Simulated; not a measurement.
# W2Al2B2, r2SCAN with spin-orbit coupling: a self-consistent calculation at fixed positions

Program: an electronic-structure code (development build), plane waves with its own PAW datasets. The cell matches entry 4343329 of the Crystallography Open Database, at 0.990 times its volume per atom.

## Input

Lengths are in Å, energies in eV and positions fractional. Keys for the starting density, mixing and convergence are left out.

```yaml
crystal:
  lattice:
    - [3.190853, 0.0, 0.0]
    - [1.595426, -6.92961, 0.0]
    - [0.0, 0.0, -3.091587]
  atoms:
    - { symbol: W, position: [0.91002, 0.17996, 0.75], spin: 1, spin_axis: [0.0, 0.0, -1.0] }
    - { symbol: W, position: [0.08998, 0.82004, 0.25], spin: 1, spin_axis: [0.0, 0.0, -1.0] }
    - { symbol: Al, position: [0.30058, 0.39884, 0.25] }
    - { symbol: Al, position: [0.69942, 0.60116, 0.75] }
    - { symbol: B, position: [0.4645, 0.071, 0.25] }
    - { symbol: B, position: [0.5355, 0.929, 0.75] }
kpoints:
  mp_grid: { grid: [6, 3, 6], shift: [0.0, 0.0, 0.0] }
magnetization:
  noncollinear: true
  spin_orbit: true
scf:
  occupations: { method: fermi_dirac }
hamiltonian:
  pseudopotentials: { kind: paw_fr }
  xc: r2scan
basis:
  ecutwfc: 500
```

## Result

- Free energy: -22141.6798 eV per cell, -3690.2800 eV per atom (its zero depends on the PAW datasets)
- Energy extrapolated to zero smearing: -22141.6632 eV per cell
- Valence electrons: 40
- k-points at the start of the run: 40
- Spin: spinor wavefunctions, with every site's spin moment under 0.01 μB

Electrons near each atom are the smooth valence density's integral over a sphere (radii in Å: W 1.40, Al 1.40, B 1.15). The spheres may overlap, only waves up to 11 Å⁻¹ are summed, and the values aren't ionic charges.

| Atom | Electrons |
|---|---|
| W 1 | 12.83 |
| W 2 | 12.83 |
| Al 3 | 2.65 |
| Al 4 | 2.65 |
| B 5 | 3.37 |
| B 6 | 3.37 |

Long-wave Fourier components of the smooth valence density, as its integral over the cell times exp(-iG·r), in electrons:

| h k l | d, Å | Re | Im |
|---|---|---|---|
| 0 1 0 | 6.930 | 11.5 | 0.00 |
| 0 2 0 | 3.465 | -8.33 | 0.00 |
| 1 0 0 | 3.110 | 9.77 | 0.00 |
| 1 1 0 | 3.110 | 9.77 | 0.00 |
| 0 1 1 | 2.823 | 10.9 | 0.00 |
| 0 1 -1 | 2.823 | -10.9 | 0.00 |
| 1 2 0 | 2.626 | -2.91 | 0.00 |
| 1 -1 0 | 2.626 | -2.91 | 0.00 |
| 0 3 0 | 2.310 | -9.32 | 0.00 |
| 0 2 1 | 2.307 | 6.53 | 0.00 |
| 0 2 -1 | 2.307 | -6.53 | 0.00 |
| 1 0 1 | 2.192 | -5.21 | 0.00 |
| 1 0 -1 | 2.192 | 5.21 | 0.00 |
| 1 1 1 | 2.192 | 5.21 | 0.00 |

This state isn't known to be the ground state.
